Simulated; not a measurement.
# Cl6AuO2N, r2SCAN: a self-consistent calculation at fixed positions

Program: an electronic-structure code (development build), plane waves with its own PAW datasets. The cell is a crystal's, with a point defect. It was generated, and needn't be a real material.

## Input

Lengths are in Å, energies in eV and positions fractional. Keys for the starting density, mixing and convergence are left out.

```yaml
crystal:
  lattice:
    - [6.326156, -0.025874, 0.015963]
    - [-1.355145, 6.156582, 0.019849]
    - [-0.056168, -1.267481, 6.219647]
  atoms:
    - { symbol: Cl, position: [0.100552, 0.769033, 0.679763] }
    - { symbol: Cl, position: [0.907037, 0.250301, 0.341544] }
    - { symbol: Cl, position: [0.32026, 0.957173, 0.214569] }
    - { symbol: Cl, position: [0.682983, 0.05014, 0.803936] }
    - { symbol: Au, position: [0.010613, 0.990065, 0.998892] }
    - { symbol: O, position: [0.534791, 0.405705, 0.546975] }
    - { symbol: O, position: [0.451117, 0.563069, 0.443293] }
    - { symbol: Cl, position: [0.225934, 0.33056, 0.919113] }
    - { symbol: Cl, position: [0.77712, 0.685818, 0.086057] }
    - { symbol: "N", position: [0.165203, 0.609832, 0.34235] }
kpoints:
  mp_grid: { grid: [3, 3, 3], shift: [0.0, 0.5, 0.0] }
magnetization:
  spin_polarized: false
scf:
  occupations: { method: fermi_dirac, width: 0.0268 }
  lower_state_search: "off"
hamiltonian:
  pseudopotentials: { kind: paw }
  xc: r2scan
basis:
  ecutwfc: 500
```

## Result

- Free energy: -21174.2818 eV per cell, -2117.4282 eV per atom (its zero depends on the PAW datasets)
- Energy extrapolated to zero smearing: -21174.2765 eV per cell
- Valence electrons: 78
- k-points at the start of the run: 14
- Spin: not polarised

Electrons near each atom are the smooth valence density's integral over a sphere (radii in Å: Cl 1.28, Au 1.40, O 0.95, N 1.02). The spheres may overlap, only waves up to 11 Å⁻¹ are summed, and the values aren't ionic charges.

| Atom | Electrons |
|---|---|
| Cl 1 | 6.08 |
| Cl 2 | 5.96 |
| Cl 3 | 6.01 |
| Cl 4 | 6.01 |
| Au 5 | 17.77 |
| O 6 | 5.32 |
| O 7 | 5.33 |
| Cl 8 | 6.07 |
| Cl 9 | 6.12 |
| N 10 | 4.03 |

Long-wave Fourier components of the smooth valence density, as its integral over the cell times exp(-iG·r), in electrons:

| h k l | d, Å | Re | Im |
|---|---|---|---|
| 0 0 1 | 6.224 | 11.6 | -3.73 |
| 1 0 0 | 6.165 | 14.8 | -5.44 |
| 0 1 0 | 6.032 | 10.2 | 2.78 |
| 1 -1 0 | 4.894 | 15.1 | -0.88 |
| 0 1 -1 | 4.830 | 21.8 | -2.39 |
| 1 0 -1 | 4.492 | 21.6 | 2.58 |
| 1 0 1 | 4.276 | 16.3 | 0.33 |
| 1 -1 1 | 4.093 | 17.1 | 0.85 |
| 0 1 1 | 3.961 | 24.2 | 3.94 |
| 1 1 0 | 3.897 | 19.1 | 4.95 |
| 1 -1 -1 | 3.641 | 14.3 | -4.04 |
| 1 1 -1 | 3.566 | 7.12 | -1.99 |
| 0 0 2 | 3.112 | 11.2 | 4.46 |
| 1 1 1 | 3.091 | -15.0 | -1.23 |

This state isn't known to be the ground state.
